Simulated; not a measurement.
# Ag6Se4Rb2S, r2SCAN: a self-consistent calculation at fixed positions

Program: an electronic-structure code (development build), plane waves with its own PAW datasets. The cell is a crystal's, with a point defect. It was generated, and needn't be a real material.

## Input

Lengths are in Å, energies in eV and positions fractional. Keys for the starting density, mixing and convergence are left out.

```yaml
crystal:
  lattice:
    - [0.030609, 4.458032, 0.005412]
    - [8.439581, -2.171181, -0.002076]
    - [3.644472, 0.014995, -8.147951]
  atoms:
    - { symbol: Ag, position: [0.079816, 0.096858, 0.606377] }
    - { symbol: Ag, position: [0.922889, 0.864691, 0.403319] }
    - { symbol: Se, position: [0.504985, 0.02873, 0.782343] }
    - { symbol: Se, position: [0.468695, 0.967295, 0.21527] }
    - { symbol: Ag, position: [0.625668, 0.188944, 0.355324] }
    - { symbol: Ag, position: [0.410293, 0.816246, 0.640785] }
    - { symbol: Ag, position: [0.654808, 0.385257, 0.580742] }
    - { symbol: Ag, position: [0.314045, 0.632464, 0.448119] }
    - { symbol: Se, position: [0.220164, 0.391534, 0.299681] }
    - { symbol: Se, position: [0.80072, 0.596577, 0.700986] }
    - { symbol: Rb, position: [0.163074, 0.279908, 0.949329] }
    - { symbol: Rb, position: [0.860506, 0.718204, 0.047322] }
    - { symbol: S, position: [0.490268, 0.000383, 0.995052] }
kpoints:
  mp_grid: { grid: [4, 3, 3], shift: [0.0, 0.0, 0.5] }
magnetization:
  spin_polarized: false
scf:
  occupations: { method: fermi_dirac }
  lower_state_search: "off"
hamiltonian:
  pseudopotentials: { kind: paw }
  xc: r2scan
total_charge: -1
basis:
  ecutwfc: 500
```

## Result

- Free energy: -74985.4074 eV per cell, -5768.1083 eV per atom (its zero depends on the PAW datasets)
- Energy extrapolated to zero smearing: -74985.3791 eV per cell
- Valence electrons: 203
- k-points at the start of the run: 19
- Spin: not polarised

Electrons near each atom are the smooth valence density's integral over a sphere (radii in Å: Ag 1.40, Se 1.40, Rb 1.40, S 1.32). The spheres may overlap, only waves up to 11 Å⁻¹ are summed, and the values aren't ionic charges.

| Atom | Electrons |
|---|---|
| Ag 1 | 18.10 |
| Ag 2 | 18.11 |
| Se 3 | 15.90 |
| Se 4 | 15.74 |
| Ag 5 | 18.07 |
| Ag 6 | 18.11 |
| Ag 7 | 18.10 |
| Ag 8 | 18.08 |
| Se 9 | 15.03 |
| Se 10 | 15.14 |
| Rb 11 | 7.51 |
| Rb 12 | 7.50 |
| S 13 | 6.88 |

Long-wave Fourier components of the smooth valence density, as its integral over the cell times exp(-iG·r), in electrons:

| h k l | d, Å | Re | Im |
|---|---|---|---|
| 0 0 1 | 8.148 | -66.2 | 3.90 |
| 0 1 0 | 7.718 | 22.5 | 3.78 |
| 0 1 1 | 7.280 | 0.41 | -5.22 |
| 0 1 -1 | 4.723 | 16.4 | -4.06 |
| 0 1 2 | 4.425 | -3.84 | 7.39 |
| 1 0 0 | 4.298 | -28.0 | -2.33 |
| 1 -1 0 | 4.267 | -17.6 | -6.22 |
| 0 2 1 | 4.216 | 27.1 | 7.75 |
| 0 0 2 | 4.074 | -9.28 | -4.15 |
| 1 0 1 | 3.989 | -9.62 | -2.32 |
| 1 -1 -1 | 3.973 | -22.4 | -1.02 |
| 0 2 0 | 3.859 | 7.18 | 2.38 |
| 0 2 2 | 3.640 | -23.3 | -13.3 |
| 1 0 -1 | 3.638 | 11.9 | 1.77 |

This state isn't known to be the ground state.
